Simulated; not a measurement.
# HSe, PBE: a self-consistent calculation at fixed positions

Program: an electronic-structure code (development build), plane waves with its own PAW datasets. The cell is a known structure type with other elements put in, then strained and with its atoms displaced. It was generated, and needn't be a real material.

## Input

Lengths are in Å, energies in eV and positions fractional. Keys for the starting density, mixing and convergence are left out.

```yaml
crystal:
  lattice:
    - [0.057433, 2.350211, 2.449173]
    - [2.449785, 0.035362, 2.471244]
    - [2.447932, 2.370428, 0.037215]
  atoms:
    - { symbol: H, position: [0.036717, 0.003973, 0.962361] }
    - { symbol: Se, position: [0.53647, 0.455925, 0.505111] }
kpoints:
  mp_grid: { grid: [7, 6, 6], shift: [0.5, 0.5, 0.5] }
magnetization:
  spin_polarized: false
scf:
  occupations: { method: fermi_dirac }
  lower_state_search: "off"
hamiltonian:
  pseudopotentials: { kind: paw }
  xc: pbe
basis:
  ecutwfc: 420
```

## Result

- Free energy: -5482.9045 eV per cell, -2741.4522 eV per atom (its zero depends on the PAW datasets)
- Energy extrapolated to zero smearing: -5482.8825 eV per cell
- Valence electrons: 17
- k-points at the start of the run: 126
- Spin: not polarised

Electrons near each atom are the smooth valence density's integral over a sphere (radii in Å: H 0.66, Se 1.40). The spheres may overlap, only waves up to 11 Å⁻¹ are summed, and the values aren't ionic charges.

| Atom | Electrons |
|---|---|
| H 1 | 0.45 |
| Se 2 | 14.58 |

Long-wave Fourier components of the smooth valence density, as its integral over the cell times exp(-iG·r), in electrons:

| h k l | d, Å | Re | Im |
|---|---|---|---|
| 1 1 1 | 2.821 | -9.81 | -0.17 |
| 0 1 0 | 2.765 | -9.28 | -2.82 |
| 0 0 1 | 2.765 | -9.68 | 0.46 |
| 1 0 0 | 2.733 | -9.35 | 2.18 |
| 1 1 0 | 2.441 | 9.69 | 0.32 |
| 0 1 1 | 2.419 | 9.36 | 2.32 |
| 1 0 1 | 2.342 | 9.09 | -2.30 |
| 1 2 1 | 1.740 | 6.66 | 1.91 |
| 1 1 2 | 1.703 | 6.78 | -0.05 |
| 1 0 -1 | 1.698 | 6.62 | -1.39 |
| 2 1 1 | 1.695 | 6.60 | -1.44 |
| 0 1 -1 | 1.685 | 6.39 | 1.90 |
| 1 -1 0 | 1.663 | 5.81 | -3.14 |
| 2 2 1 | 1.481 | -5.41 | -0.39 |

This state isn't known to be the ground state.
